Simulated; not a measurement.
# CsIn4Ge3, r2SCAN: a self-consistent calculation at fixed positions

Program: an electronic-structure code (development build), plane waves with its own PAW datasets. The cell is a known structure type with other elements put in, at an estimated volume. It was generated, and needn't be a real material.

## Input

Lengths are in Å, energies in eV and positions fractional. Keys for the starting density, mixing and convergence are left out.

```yaml
crystal:
  lattice:
    - [5.021042, 0.0, 0.0]
    - [0.0, 5.021042, 0.0]
    - [0.0, 0.0, 9.477508]
  atoms:
    - { symbol: Cs, position: [0.0, 0.0, 0.0] }
    - { symbol: In, position: [0.0, 0.5, 0.31879] }
    - { symbol: In, position: [0.5, 0.0, 0.31879] }
    - { symbol: In, position: [0.0, 0.5, 0.68121] }
    - { symbol: In, position: [0.5, 0.0, 0.68121] }
    - { symbol: Ge, position: [0.0, 0.0, 0.5] }
    - { symbol: Ge, position: [0.5, 0.5, 0.14723] }
    - { symbol: Ge, position: [0.5, 0.5, 0.85277] }
kpoints:
  mp_grid: { grid: [4, 4, 2], shift: [0.0, 0.0, 0.5] }
magnetization:
  spin_polarized: false
scf:
  occupations: { method: fermi_dirac }
  lower_state_search: "off"
hamiltonian:
  pseudopotentials: { kind: paw }
  xc: r2scan
basis:
  ecutwfc: 500
```

## Result

- Free energy: -41041.9853 eV per cell, -5130.2482 eV per atom (its zero depends on the PAW datasets)
- Energy extrapolated to zero smearing: -41041.9491 eV per cell
- Valence electrons: 103
- k-points at the start of the run: 6
- Spin: not polarised

Electrons near each atom are the smooth valence density's integral over a sphere (radii in Å: Cs 1.40, In 1.40, Ge 1.40). The spheres may overlap, only waves up to 11 Å⁻¹ are summed, and the values aren't ionic charges.

| Atom | Electrons |
|---|---|
| Cs 1 | 6.70 |
| In 2 | 11.33 |
| In 3 | 11.33 |
| In 4 | 11.33 |
| In 5 | 11.33 |
| Ge 6 | 12.76 |
| Ge 7 | 12.73 |
| Ge 8 | 12.73 |

Long-wave Fourier components of the smooth valence density, as its integral over the cell times exp(-iG·r), in electrons:

| h k l | d, Å | Re | Im |
|---|---|---|---|
| 0 0 1 | 9.477 | -9.77 | 0.00 |
| 0 1 0 | 5.021 | -6.31 | 0.00 |
| 1 0 0 | 5.021 | -6.31 | 0.00 |
| 0 0 2 | 4.739 | -15.5 | 0.00 |
| 0 1 1 | 4.437 | -20.3 | 0.00 |
| 0 1 -1 | 4.437 | -20.3 | 0.00 |
| 1 0 1 | 4.437 | -20.3 | 0.00 |
| 1 0 -1 | 4.437 | -20.3 | 0.00 |
| 1 1 0 | 3.550 | 1.24 | 0.00 |
| 1 -1 0 | 3.550 | 1.24 | 0.00 |
| 0 1 2 | 3.446 | 20.0 | 0.00 |
| 0 1 -2 | 3.446 | 20.0 | 0.00 |
| 1 0 2 | 3.446 | 20.0 | 0.00 |
| 1 0 -2 | 3.446 | 20.0 | 0.00 |

This state isn't known to be the ground state.
